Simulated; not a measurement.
# Fe4Bi2P4O2, LDA: a self-consistent calculation at fixed positions

Program: an electronic-structure code (development build), plane waves with its own PAW datasets. The cell is a known structure type with other elements put in, at an estimated volume. It was generated, and needn't be a real material.

## Input

Lengths are in Å, energies in eV and positions fractional. Keys for the starting density, mixing and convergence are left out.

```yaml
crystal:
  lattice:
    - [0.0, 3.96761, 0.0]
    - [7.079523, -1.983805, 0.0]
    - [-0.939707, 1.983805, -7.033252]
  atoms:
    - { symbol: Fe, position: [0.13227, 0.95199, 0.68745] }
    - { symbol: Fe, position: [0.86773, 0.04801, 0.31255] }
    - { symbol: Fe, position: [0.17372, 0.61602, 0.26858] }
    - { symbol: Fe, position: [0.82628, 0.38398, 0.73142] }
    - { symbol: Bi, position: [0.41175, 0.6975, 0.874] }
    - { symbol: Bi, position: [0.58825, 0.3025, 0.126] }
    - { symbol: P, position: [0.1488, 0.2684, 0.9708] }
    - { symbol: P, position: [0.8512, 0.7316, 0.0292] }
    - { symbol: P, position: [0.5492, 0.6454, 0.547] }
    - { symbol: P, position: [0.4508, 0.3546, 0.453] }
    - { symbol: O, position: [0.28, 0.929, 0.369] }
    - { symbol: O, position: [0.72, 0.071, 0.631] }
kpoints:
  mp_grid: { grid: [5, 3, 3], shift: [0.0, 0.0, 0.5] }
magnetization:
  spin_polarized: false
scf:
  occupations: { method: fermi_dirac, width: 0.0143 }
  lower_state_search: "off"
hamiltonian:
  pseudopotentials: { kind: paw }
  xc: lda
basis:
  ecutwfc: 420
```

## Result

- Free energy: -45845.3934 eV per cell, -3820.4495 eV per atom (its zero depends on the PAW datasets)
- Energy extrapolated to zero smearing: -45845.3850 eV per cell
- Valence electrons: 126
- k-points at the start of the run: 23
- Spin: not polarised

Electrons near each atom are the smooth valence density's integral over a sphere (radii in Å: Fe 1.40, Bi 1.40, P 1.39, O 0.95). The spheres may overlap, only waves up to 11 Å⁻¹ are summed, and the values aren't ionic charges.

| Atom | Electrons |
|---|---|
| Fe 1 | 15.18 |
| Fe 2 | 15.18 |
| Fe 3 | 15.28 |
| Fe 4 | 15.28 |
| Bi 5 | 13.42 |
| Bi 6 | 13.42 |
| P 7 | 4.89 |
| P 8 | 4.89 |
| P 9 | 4.80 |
| P 10 | 4.80 |
| O 11 | 5.41 |
| O 12 | 5.41 |

Long-wave Fourier components of the smooth valence density, as its integral over the cell times exp(-iG·r), in electrons:

| h k l | d, Å | Re | Im |
|---|---|---|---|
| 0 0 1 | 7.033 | -4.09 | 0.00 |
| 0 1 0 | 7.017 | 2.06 | 0.00 |
| 0 1 -1 | 5.333 | -14.9 | 0.00 |
| 0 1 1 | 4.668 | -17.4 | 0.00 |
| 1 0 0 | 3.719 | 8.88 | 0.00 |
| 1 -1 1 | 3.719 | 8.88 | 0.00 |
| 1 0 1 | 3.651 | -15.1 | 0.00 |
| 1 -1 0 | 3.651 | -15.1 | 0.00 |
| 0 0 2 | 3.517 | -34.2 | 0.00 |
| 0 2 0 | 3.509 | 8.94 | 0.00 |
| 0 1 -2 | 3.325 | 13.8 | 0.00 |
| 0 2 -1 | 3.320 | -2.11 | 0.00 |
| 1 0 -1 | 3.014 | -5.30 | 0.00 |
| 1 -1 2 | 3.014 | -5.31 | 0.00 |

This state isn't known to be the ground state.
